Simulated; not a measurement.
# Ge4Al4Nd2, PBE: a self-consistent calculation at fixed positions

Program: an electronic-structure code (development build), plane waves with its own PAW datasets. The cell is strained, with displaced atoms. It was generated, and needn't be a real material.

## Input

Lengths are in Å, energies in eV and positions fractional. Keys for the starting density, mixing and convergence are left out.

```yaml
crystal:
  lattice:
    - [6.421076, 3.722891, -0.048295]
    - [-2.135163, 3.713892, 0.001754]
    - [-0.040048, -0.019882, 6.814032]
  atoms:
    - { symbol: Ge, position: [0.172646, 0.528603, 0.281281] }
    - { symbol: Ge, position: [0.665682, 0.98279, 0.26913] }
    - { symbol: Ge, position: [0.32966, 0.995931, 0.730336] }
    - { symbol: Ge, position: [0.859636, 0.486321, 0.703884] }
    - { symbol: Al, position: [0.190935, 0.551132, 0.617943] }
    - { symbol: Al, position: [0.682245, 0.984462, 0.591958] }
    - { symbol: Al, position: [0.3311, 0.01847, 0.352565] }
    - { symbol: Al, position: [0.822001, 0.494178, 0.354937] }
    - { symbol: Nd, position: [0.025805, 0.025697, 0.979522] }
    - { symbol: Nd, position: [0.507645, 0.47775, 0.964998] }
kpoints:
  mp_grid: { grid: [3, 4, 3], shift: [0.0, 0.5, 0.0] }
magnetization:
  spin_polarized: false
scf:
  occupations: { method: gaussian, width: 0.0656 }
  lower_state_search: "off"
hamiltonian:
  pseudopotentials: { kind: paw }
  xc: pbe
basis:
  ecutwfc: 420
```

## Result

- Free energy: -33990.7461 eV per cell, -3399.0746 eV per atom (its zero depends on the PAW datasets)
- Energy extrapolated to zero smearing: -33990.6862 eV per cell
- Valence electrons: 96
- k-points at the start of the run: 18
- Spin: not polarised

Electrons near each atom are the smooth valence density's integral over a sphere (radii in Å: Ge 1.40, Al 1.40, Nd 1.40). The spheres may overlap, only waves up to 11 Å⁻¹ are summed, and the values aren't ionic charges.

| Atom | Electrons |
|---|---|
| Ge 1 | 13.27 |
| Ge 2 | 13.34 |
| Ge 3 | 13.28 |
| Ge 4 | 13.20 |
| Al 5 | 2.37 |
| Al 6 | 2.28 |
| Al 7 | 2.21 |
| Al 8 | 2.24 |
| Nd 9 | 11.53 |
| Nd 10 | 11.52 |

Long-wave Fourier components of the smooth valence density, as its integral over the cell times exp(-iG·r), in electrons:

| h k l | d, Å | Re | Im |
|---|---|---|---|
| 1 0 0 | 7.422 | 1.17 | -3.04 |
| 0 0 1 | 6.814 | 7.71 | 3.00 |
| 1 0 -1 | 5.052 | -3.47 | -3.19 |
| 1 0 1 | 4.987 | 0.15 | -0.57 |
| 0 1 0 | 4.284 | 0.18 | 0.18 |
| 1 1 0 | 3.716 | -6.42 | -1.25 |
| 2 0 0 | 3.711 | -5.95 | -1.87 |
| 1 -1 0 | 3.704 | -9.74 | -0.31 |
| 0 1 1 | 3.628 | 6.22 | -3.56 |
| 0 1 -1 | 3.625 | -1.17 | -2.24 |
| 0 0 2 | 3.407 | -24.4 | 3.45 |
| 2 0 -1 | 3.277 | 51.4 | -9.83 |
| 1 1 -1 | 3.270 | -15.2 | -3.00 |
| 1 -1 -1 | 3.264 | -12.2 | -1.99 |

This state isn't known to be the ground state.
